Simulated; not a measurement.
# BiAuCa, PBE: a self-consistent calculation at fixed positions

Program: an electronic-structure code (development build), plane waves with its own PAW datasets. The cell is a crystal's, with a point defect. It was generated, and needn't be a real material.

## Input

Lengths are in Å, energies in eV and positions fractional. Keys for the starting density, mixing and convergence are left out.

```yaml
crystal:
  lattice:
    - [0.064714, 3.425836, 3.422877]
    - [3.485538, -0.000285, 3.487876]
    - [3.433825, 3.439122, 0.051428]
  atoms:
    - { symbol: Bi, position: [0.020496, 0.975373, 0.984945] }
    - { symbol: Au, position: [0.249185, 0.280565, 0.234536] }
    - { symbol: Ca, position: [0.515231, 0.474762, 0.502582] }
kpoints:
  mp_grid: { grid: [5, 5, 5], shift: [0.0, 0.0, 0.0] }
magnetization:
  spin_polarized: false
scf:
  occupations: { method: fermi_dirac }
  lower_state_search: "off"
hamiltonian:
  pseudopotentials: { kind: paw }
  xc: pbe
basis:
  ecutwfc: 420
```

## Result

- Free energy: -27364.7429 eV per cell, -9121.5810 eV per atom (its zero depends on the PAW datasets)
- Energy extrapolated to zero smearing: -27364.7324 eV per cell
- Valence electrons: 44
- k-points at the start of the run: 63
- Spin: not polarised

Electrons near each atom are the smooth valence density's integral over a sphere (radii in Å: Bi 1.40, Au 1.40, Ca 1.40). The spheres may overlap, only waves up to 11 Å⁻¹ are summed, and the values aren't ionic charges.

| Atom | Electrons |
|---|---|
| Bi 1 | 12.92 |
| Au 2 | 17.93 |
| Ca 3 | 8.51 |

Long-wave Fourier components of the smooth valence density, as the integral over the cell of the density times exp(-iG·r), in electrons:

| h k l | d, Å | Re | Im |
|---|---|---|---|
| 0 1 0 | 4.005 | 0.56 | -13.6 |
| 1 1 1 | 4.005 | 4.56 | 15.2 |
| 0 0 1 | 3.925 | 4.62 | -13.1 |
| 1 0 0 | 3.905 | 3.28 | -14.8 |
| 1 0 1 | 3.433 | 2.22 | -2.36 |
| 1 1 0 | 3.428 | 2.41 | 3.05 |
| 0 1 1 | 3.426 | 1.91 | 4.35 |
| 1 2 1 | 2.466 | 19.6 | -0.06 |
| 0 1 -1 | 2.431 | 19.5 | -1.53 |
| 1 1 2 | 2.429 | 19.8 | 1.48 |
| 2 1 1 | 2.421 | 19.8 | -1.06 |
| 1 -1 0 | 2.420 | 19.3 | -0.97 |
| 1 0 -1 | 2.383 | 19.2 | -2.48 |
| 1 2 0 | 2.088 | 3.70 | 6.93 |

This state isn't known to be the ground state.
